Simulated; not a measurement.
# Cs2Pb2F6, PBE: a self-consistent calculation at fixed positions

Program: an electronic-structure code (development build), plane waves with its own PAW datasets. The cell is strained, with displaced atoms. It was generated, and needn't be a real material.

## Input

Lengths are in Å, energies in eV and positions fractional. Keys for the starting density, mixing and convergence are left out.

```yaml
crystal:
  lattice:
    - [3.812137, 2.024516, 5.370126]
    - [-3.440951, 1.821406, 5.208282]
    - [0.009694, -4.012342, 5.350441]
  atoms:
    - { symbol: Cs, position: [0.252977, 0.232509, 0.218457] }
    - { symbol: Cs, position: [0.722011, 0.754907, 0.753652] }
    - { symbol: Pb, position: [0.981846, 0.99468, 0.985942] }
    - { symbol: Pb, position: [0.478457, 0.484194, 0.511272] }
    - { symbol: F, position: [0.798725, 0.67778, 0.280003] }
    - { symbol: F, position: [0.282181, 0.779952, 0.687044] }
    - { symbol: F, position: [0.684103, 0.274295, 0.775655] }
    - { symbol: F, position: [0.782664, 0.197061, 0.282122] }
    - { symbol: F, position: [0.177692, 0.273945, 0.791848] }
    - { symbol: F, position: [0.291912, 0.775796, 0.187866] }
kpoints:
  mp_grid: { grid: [3, 3, 3], shift: [0.5, 0.5, 0.0] }
magnetization:
  spin_polarized: false
scf:
  occupations: { method: fermi_dirac }
  lower_state_search: "off"
hamiltonian:
  pseudopotentials: { kind: paw }
  xc: pbe
basis:
  ecutwfc: 420
```

## Result

- Free energy: -40012.6999 eV per cell, -4001.2700 eV per atom (its zero depends on the PAW datasets)
- Energy extrapolated to zero smearing: -40012.6999 eV per cell
- Valence electrons: 88
- k-points at the start of the run: 14
- Spin: not polarised

Electrons near each atom are the smooth valence density's integral over a sphere (radii in Å: Cs 1.40, Pb 1.40, F 0.96). The spheres may overlap, only waves up to 11 Å⁻¹ are summed, and the values aren't ionic charges.

| Atom | Electrons |
|---|---|
| Cs 1 | 6.69 |
| Cs 2 | 6.69 |
| Pb 3 | 11.81 |
| Pb 4 | 11.81 |
| F 5 | 6.66 |
| F 6 | 6.67 |
| F 7 | 6.67 |
| F 8 | 6.65 |
| F 9 | 6.69 |
| F 10 | 6.65 |

Long-wave Fourier components of the smooth valence density, as the integral over the cell of the density times exp(-iG·r), in electrons:

| h k l | d, Å | Re | Im |
|---|---|---|---|
| 1 0 0 | 5.953 | -0.68 | -0.29 |
| 0 0 1 | 5.596 | 1.54 | 1.71 |
| 0 1 0 | 5.541 | 0.48 | -1.02 |
| 1 1 1 | 5.304 | -2.04 | 0.54 |
| 1 0 1 | 4.924 | 21.3 | -4.76 |
| 0 1 1 | 4.891 | 21.8 | -3.43 |
| 1 1 0 | 4.702 | 21.3 | -2.91 |
| 1 -1 0 | 3.619 | 12.6 | 1.15 |
| 1 0 -1 | 3.557 | 13.3 | 1.68 |
| 2 1 1 | 3.416 | 13.1 | 2.81 |
| 0 1 -1 | 3.386 | 12.5 | -0.80 |
| 1 1 2 | 3.338 | 11.9 | 0.58 |
| 1 2 1 | 3.245 | 11.3 | 2.46 |
| 1 -1 -1 | 3.094 | 3.12 | -0.79 |

This state isn't known to be the ground state.
